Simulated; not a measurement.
# Os2Zn2Se2F2, a composed functional: a self-consistent calculation at fixed positions

Program: an electronic-structure code (development build), plane waves with its own PAW datasets. The cell is a known structure type with other elements put in, then strained and with its atoms displaced. It was generated, and needn't be a real material.

## Input

Lengths are in Å, energies in eV and positions fractional. Keys for the starting density, mixing and convergence are left out.

```yaml
crystal:
  lattice:
    - [3.712207, -0.003225, 0.004365]
    - [-0.003225, 3.710511, 0.00027]
    - [0.009686, 0.0006, 8.247516]
  atoms:
    - { symbol: Os, position: [0.22781, 0.257364, 0.350593] }
    - { symbol: Os, position: [0.741527, 0.760621, 0.646563] }
    - { symbol: Zn, position: [0.746398, 0.254975, 0.012051] }
    - { symbol: Zn, position: [0.265505, 0.725661, 0.006338] }
    - { symbol: Se, position: [0.762035, 0.736898, 0.196684] }
    - { symbol: Se, position: [0.289127, 0.251221, 0.806073] }
    - { symbol: F, position: [0.761508, 0.219912, 0.492293] }
    - { symbol: F, position: [0.273803, 0.74158, 0.508177] }
kpoints:
  mp_grid: { grid: [5, 5, 3], shift: [0.5, 0.5, 0.0] }
magnetization:
  spin_polarized: false
scf:
  occupations: { method: fermi_dirac }
  lower_state_search: "off"
hamiltonian:
  pseudopotentials: { kind: paw }
  xc:
    exchange: { pbe: { weight: 1.0, kappa: 0.832, mu: 0.2772 } }
    correlation: lda
basis:
  ecutwfc: 420
```

## Result

- Free energy: -42579.9138 eV per cell, -5322.4892 eV per atom (its zero depends on the PAW datasets)
- Energy extrapolated to zero smearing: -42579.7748 eV per cell
- Valence electrons: 102
- k-points at the start of the run: 38
- Spin: not polarised

Electrons near each atom are the smooth valence density's integral over a sphere (radii in Å: Os 1.40, Zn 1.40, Se 1.40, F 0.96). The spheres may overlap, only waves up to 11 Å⁻¹ are summed, and the values aren't ionic charges.

| Atom | Electrons |
|---|---|
| Os 1 | 14.59 |
| Os 2 | 14.60 |
| Zn 3 | 11.71 |
| Zn 4 | 11.69 |
| Se 5 | 15.35 |
| Se 6 | 15.26 |
| F 7 | 6.79 |
| F 8 | 6.78 |

Long-wave Fourier components of the smooth valence density, as its integral over the cell times exp(-iG·r), in electrons:

| h k l | d, Å | Re | Im |
|---|---|---|---|
| 0 0 1 | 8.248 | 1.65 | -1.53 |
| 0 0 2 | 4.124 | 4.74 | -2.04 |
| 1 0 0 | 3.712 | -2.70 | 0.50 |
| 0 1 0 | 3.711 | -1.81 | -0.08 |
| 1 0 1 | 3.388 | 4.36 | -5.46 |
| 0 1 1 | 3.384 | 1.87 | 1.26 |
| 0 1 -1 | 3.384 | -7.64 | -2.30 |
| 1 0 -1 | 3.382 | -8.03 | 4.83 |
| 1 0 2 | 2.762 | 28.1 | -0.51 |
| 0 1 2 | 2.759 | 29.3 | -0.01 |
| 0 1 -2 | 2.758 | -29.5 | 0.33 |
| 1 0 -2 | 2.756 | -28.6 | 0.20 |
| 0 0 3 | 2.749 | 3.61 | -1.84 |
| 1 -1 0 | 2.627 | 10.1 | 2.40 |

This state isn't known to be the ground state.
